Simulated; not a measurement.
# TiCoSn, PBEsol: a self-consistent calculation at fixed positions

Program: an electronic-structure code (development build), plane waves with its own PAW datasets. The cell is strained, with displaced atoms. It was generated, and needn't be a real material.

## Input

Lengths are in Å, energies in eV and positions fractional. Keys for the starting density, mixing and convergence are left out.

```yaml
crystal:
  lattice:
    - [-0.046465, 3.044093, 3.148539]
    - [2.983996, 0.019192, 3.082883]
    - [3.009171, 3.003612, -0.005984]
  atoms:
    - { symbol: Ti, position: [0.259153, 0.299592, 0.228884], spin: 1, spin_axis: [0.55568, 0.83017, 0.04504] }
    - { symbol: Co, position: [0.053302, 0.95548, 0.032093], spin: 3, spin_axis: [-0.18204, -0.3029, -0.93547] }
    - { symbol: Sn, position: [0.458088, 0.527978, 0.484153] }
kpoints:
  mp_grid: { grid: [5, 5, 5], shift: [0.5, 0.5, 0.5] }
magnetization:
  noncollinear: true
  spin_orbit: false
scf:
  occupations: { method: fermi_dirac }
hamiltonian:
  pseudopotentials: { kind: paw }
  xc: pbesol
basis:
  ecutwfc: 420
```

## Result

- Free energy: -13515.1546 eV per cell, -4505.0515 eV per atom (its zero depends on the PAW datasets)
- Energy extrapolated to zero smearing: -13515.1007 eV per cell
- Valence electrons: 43
- k-points at the start of the run: 63
- Spin: spinor wavefunctions
- Total spin moment of the cell: about (0.0, -0.1, -0.1) μB

Electrons near each atom are the smooth valence density's integral over a sphere (radii in Å: Ti 1.40, Co 1.39, Sn 1.40). The spheres may overlap, only waves up to 11 Å⁻¹ are summed, and the values aren't ionic charges. The spin moments are the program's own, under a smooth weight round each atom that overlaps its neighbours', so an atom can show some of a neighbour's spin and they needn't add up to the total.

| Atom | Electrons | Spin moment (x, y, z), μB |
|---|---|---|
| Ti 1 | 11.21 | 0.01, 0.01, 0.03 |
| Co 2 | 16.61 | -0.04, -0.07, -0.18 |
| Sn 3 | 12.57 | 0.00, 0.00, 0.00 |

Long-wave Fourier components of the smooth valence density, as its integral over the cell times exp(-iG·r), in electrons:

| h k l | d, Å | Re | Im |
|---|---|---|---|
| 1 0 0 | 3.580 | 3.36 | -15.2 |
| 0 0 1 | 3.517 | 5.18 | -11.7 |
| 1 1 1 | 3.508 | 5.98 | 2.70 |
| 0 1 0 | 3.480 | 1.44 | -2.29 |
| 1 1 0 | 3.118 | 14.2 | 2.80 |
| 0 1 1 | 3.019 | 13.5 | 1.71 |
| 1 0 1 | 3.014 | 11.1 | -4.16 |
| 1 0 -1 | 2.195 | 21.4 | -1.44 |
| 2 1 1 | 2.188 | 18.9 | -4.76 |
| 0 1 -1 | 2.146 | 19.2 | 0.91 |
| 1 2 1 | 2.144 | 20.2 | -2.38 |
| 1 -1 0 | 2.140 | 18.5 | -2.10 |
| 1 1 2 | 2.126 | 19.6 | -3.41 |
| 2 1 0 | 1.892 | 5.79 | -1.07 |

This state isn't known to be the ground state.
